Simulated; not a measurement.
# NbRh, PBE: a self-consistent calculation at fixed positions

Program: an electronic-structure code (development build), plane waves with its own PAW datasets. The cell is a known structure type with other elements put in, then strained and with its atoms displaced. It was generated, and needn't be a real material.

## Input

Lengths are in Å, energies in eV and positions fractional. Keys for the starting density, mixing and convergence are left out.

```yaml
crystal:
  lattice:
    - [3.051819, 0.002934, -0.008116]
    - [0.002934, 3.071658, -0.009348]
    - [-0.009144, -0.010532, 3.445756]
  atoms:
    - { symbol: Nb, position: [0.020951, 0.959989, 0.975628] }
    - { symbol: Rh, position: [0.586063, 0.520765, 0.468467] }
kpoints:
  mp_grid: { grid: [6, 6, 5], shift: [0.5, 0.5, 0.0] }
magnetization:
  spin_polarized: false
scf:
  occupations: { method: fermi_dirac }
  lower_state_search: "off"
hamiltonian:
  pseudopotentials: { kind: paw }
  xc: pbe
basis:
  ecutwfc: 420
```

## Result

- Free energy: -10955.6645 eV per cell, -5477.8322 eV per atom (its zero depends on the PAW datasets)
- Energy extrapolated to zero smearing: -10955.6237 eV per cell
- Valence electrons: 30
- k-points at the start of the run: 90
- Spin: not polarised

Electrons near each atom are the smooth valence density's integral over a sphere (radii in Å: Nb 1.40, Rh 1.40). The spheres may overlap, only waves up to 11 Å⁻¹ are summed, and the values aren't ionic charges.

| Atom | Electrons |
|---|---|
| Nb 1 | 11.45 |
| Rh 2 | 16.48 |

Long-wave Fourier components of the smooth valence density, as the integral over the cell of the density times exp(-iG·r), in electrons:

| h k l | d, Å | Re | Im |
|---|---|---|---|
| 0 0 1 | 3.446 | -3.93 | -1.15 |
| 0 1 0 | 3.072 | -4.13 | 3.19 |
| 1 0 0 | 3.052 | -2.49 | 4.74 |
| 0 1 -1 | 2.300 | 12.3 | -2.14 |
| 1 0 -1 | 2.291 | 10.4 | -6.72 |
| 0 1 1 | 2.286 | 12.3 | 2.38 |
| 1 0 1 | 2.279 | 12.2 | -2.58 |
| 1 1 0 | 2.167 | 10.0 | -4.15 |
| 1 -1 0 | 2.163 | 10.8 | -4.56 |
| 1 1 -1 | 1.841 | -0.58 | 4.28 |
| 1 -1 1 | 1.832 | -2.57 | 0.50 |
| 1 -1 -1 | 1.831 | -2.02 | 1.68 |
| 1 1 1 | 1.828 | -2.08 | 3.40 |
| 0 0 2 | 1.723 | 7.25 | 2.78 |

This state isn't known to be the ground state.
